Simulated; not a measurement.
# Li4S2O6, r2SCAN: a self-consistent calculation at fixed positions

Program: an electronic-structure code (development build), plane waves with its own PAW datasets. The cell is a known structure type with other elements put in, at an estimated volume. It was generated, and needn't be a real material.

## Input

Lengths are in Å, energies in eV and positions fractional. Keys for the starting density, mixing and convergence are left out.

```yaml
crystal:
  lattice:
    - [4.839938, 0.0, 0.0]
    - [2.419969, -4.572115, 0.0]
    - [1.25781, 0.0, -13.062896]
  atoms:
    - { symbol: Li, position: [0.9587, 0.6794, 0.0651] }
    - { symbol: Li, position: [0.3619, 0.6794, 0.9349] }
    - { symbol: Li, position: [0.0413, 0.3206, 0.9349] }
    - { symbol: Li, position: [0.6381, 0.3206, 0.0651] }
    - { symbol: S, position: [0.2604, 0.0, 0.1604] }
    - { symbol: S, position: [0.7396, 0.0, 0.8396] }
    - { symbol: O, position: [0.3334, 0.7004, 0.0815] }
    - { symbol: O, position: [0.9662, 0.7004, 0.9185] }
    - { symbol: O, position: [0.6666, 0.2996, 0.9185] }
    - { symbol: O, position: [0.0338, 0.2996, 0.0815] }
    - { symbol: O, position: [0.6414, 0.0, 0.136] }
    - { symbol: O, position: [0.3586, 0.0, 0.864] }
kpoints:
  mp_grid: { grid: [4, 4, 2], shift: [0.0, 0.0, 0.5] }
magnetization:
  spin_polarized: false
scf:
  occupations: { method: fermi_dirac }
  lower_state_search: "off"
hamiltonian:
  pseudopotentials: { kind: paw }
  xc: r2scan
basis:
  ecutwfc: 500
```

## Result

- Free energy: -6045.2303 eV per cell, -503.7692 eV per atom (its zero depends on the PAW datasets)
- Energy extrapolated to zero smearing: -6045.2303 eV per cell
- Valence electrons: 60
- k-points at the start of the run: 10
- Spin: not polarised

Electrons near each atom are the smooth valence density's integral over a sphere (radii in Å: Li 1.40, S 1.32, O 0.95). The spheres may overlap, only waves up to 11 Å⁻¹ are summed, and the values aren't ionic charges.

| Atom | Electrons |
|---|---|
| Li 1 | 4.21 |
| Li 2 | 4.21 |
| Li 3 | 4.21 |
| Li 4 | 4.21 |
| S 5 | 5.62 |
| S 6 | 5.62 |
| O 7 | 5.70 |
| O 8 | 5.70 |
| O 9 | 5.70 |
| O 10 | 5.70 |
| O 11 | 5.60 |
| O 12 | 5.60 |

Long-wave Fourier components of the smooth valence density, as the integral over the cell of the density times exp(-iG·r), in electrons:

| h k l | d, Å | Re | Im |
|---|---|---|---|
| 0 0 1 | 13.063 | 45.1 | 0.00 |
| 0 0 2 | 6.531 | 13.2 | 0.00 |
| 0 1 0 | 4.572 | 7.95 | 0.00 |
| 0 0 3 | 4.354 | -12.5 | 0.00 |
| 0 1 1 | 4.315 | 1.64 | 0.00 |
| 0 1 -1 | 4.315 | 1.64 | 0.00 |
| 1 0 0 | 4.262 | -0.69 | 0.00 |
| 1 1 0 | 4.262 | -0.69 | 0.00 |
| 1 0 1 | 4.157 | -2.38 | 0.00 |
| 1 1 1 | 4.157 | -2.38 | 0.00 |
| 1 0 -1 | 3.954 | 4.19 | 0.00 |
| 1 1 -1 | 3.954 | 4.19 | 0.00 |
| 0 1 2 | 3.746 | -9.84 | 0.00 |
| 0 1 -2 | 3.746 | -9.84 | 0.00 |

This state isn't known to be the ground state.
